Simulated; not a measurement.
# O6Cr2, r2SCAN with spin-orbit coupling: a self-consistent calculation at fixed positions

Program: an electronic-structure code (development build), plane waves with its own PAW datasets. The cell is strained, with displaced atoms. It was generated, and needn't be a real material.

## Input

Lengths are in Å, energies in eV and positions fractional. Keys for the starting density, mixing and convergence are left out.

```yaml
crystal:
  lattice:
    - [2.43862383, 4.34679393, 0.01127733]
    - [2.40734922, -4.32929082, 0.03553911]
    - [-0.05614257, 0.0162832, -5.82587243]
  atoms:
    - { symbol: O, position: [0.14868057, 0.4503262, 0.74796212] }
    - { symbol: O, position: [0.45072239, 0.13627703, 0.25997625] }
    - { symbol: Cr, position: [0.89560989, 0.09901904, 0.76506657] }
    - { symbol: Cr, position: [0.1052849, 0.90551863, 0.26020266] }
    - { symbol: O, position: [0.88869014, 0.89211655, 0.00650206] }
    - { symbol: O, position: [0.88469668, 0.88443994, 0.5005401] }
    - { symbol: O, position: [0.66632107, 0.22029168, 0.75394619] }
    - { symbol: O, position: [0.20979118, 0.64968059, 0.24475541] }
kpoints:
  mp_grid: { grid: [4, 4, 3], shift: [0.0, 0.5, 0.5] }
magnetization:
  noncollinear: true
  spin_orbit: true
scf:
  occupations: { method: fermi_dirac }
hamiltonian:
  pseudopotentials: { kind: paw_fr }
  xc: r2scan
basis:
  ecutwfc: 500
```

## Result

- Free energy: -10169.2137 eV per cell, -1271.1517 eV per atom (its zero depends on the PAW datasets)
- Energy extrapolated to zero smearing: -10169.2135 eV per cell
- Valence electrons: 64
- k-points at the start of the run: 24
- Spin: spinor wavefunctions, with every site's spin moment under 0.01 μB

Electrons near each atom are the smooth valence density's integral over a sphere (radii in Å: O 0.95, Cr 1.40). The spheres may overlap, only waves up to 11 Å⁻¹ are summed, and the values aren't ionic charges.

| Atom | Electrons |
|---|---|
| O 1 | 5.76 |
| O 2 | 5.84 |
| Cr 3 | 16.75 |
| Cr 4 | 16.75 |
| O 5 | 5.74 |
| O 6 | 5.71 |
| O 7 | 5.73 |
| O 8 | 5.65 |

Long-wave Fourier components of the smooth valence density, as the integral over the cell of the density times exp(-iG·r), in electrons:

| h k l | d, Å | Re | Im |
|---|---|---|---|
| 0 0 1 | 5.825 | 0.25 | -0.24 |
| 1 -1 0 | 4.338 | 3.55 | 0.53 |
| 1 0 0 | 4.243 | 21.9 | 0.48 |
| 0 1 0 | 4.217 | 22.0 | 0.09 |
| 1 -1 1 | 3.489 | -24.5 | 1.75 |
| 1 -1 -1 | 3.470 | 24.3 | 1.95 |
| 1 0 -1 | 3.453 | 18.8 | -2.72 |
| 0 1 -1 | 3.448 | -17.6 | 3.46 |
| 1 0 1 | 3.407 | -17.7 | 4.58 |
| 0 1 1 | 3.385 | 17.8 | -5.05 |
| 0 0 2 | 2.913 | -26.2 | 2.82 |
| 2 -1 0 | 2.491 | 5.96 | 13.2 |
| 1 -2 0 | 2.475 | 6.44 | -13.9 |
| 1 -1 2 | 2.424 | 12.9 | 0.14 |

This state isn't known to be the ground state.
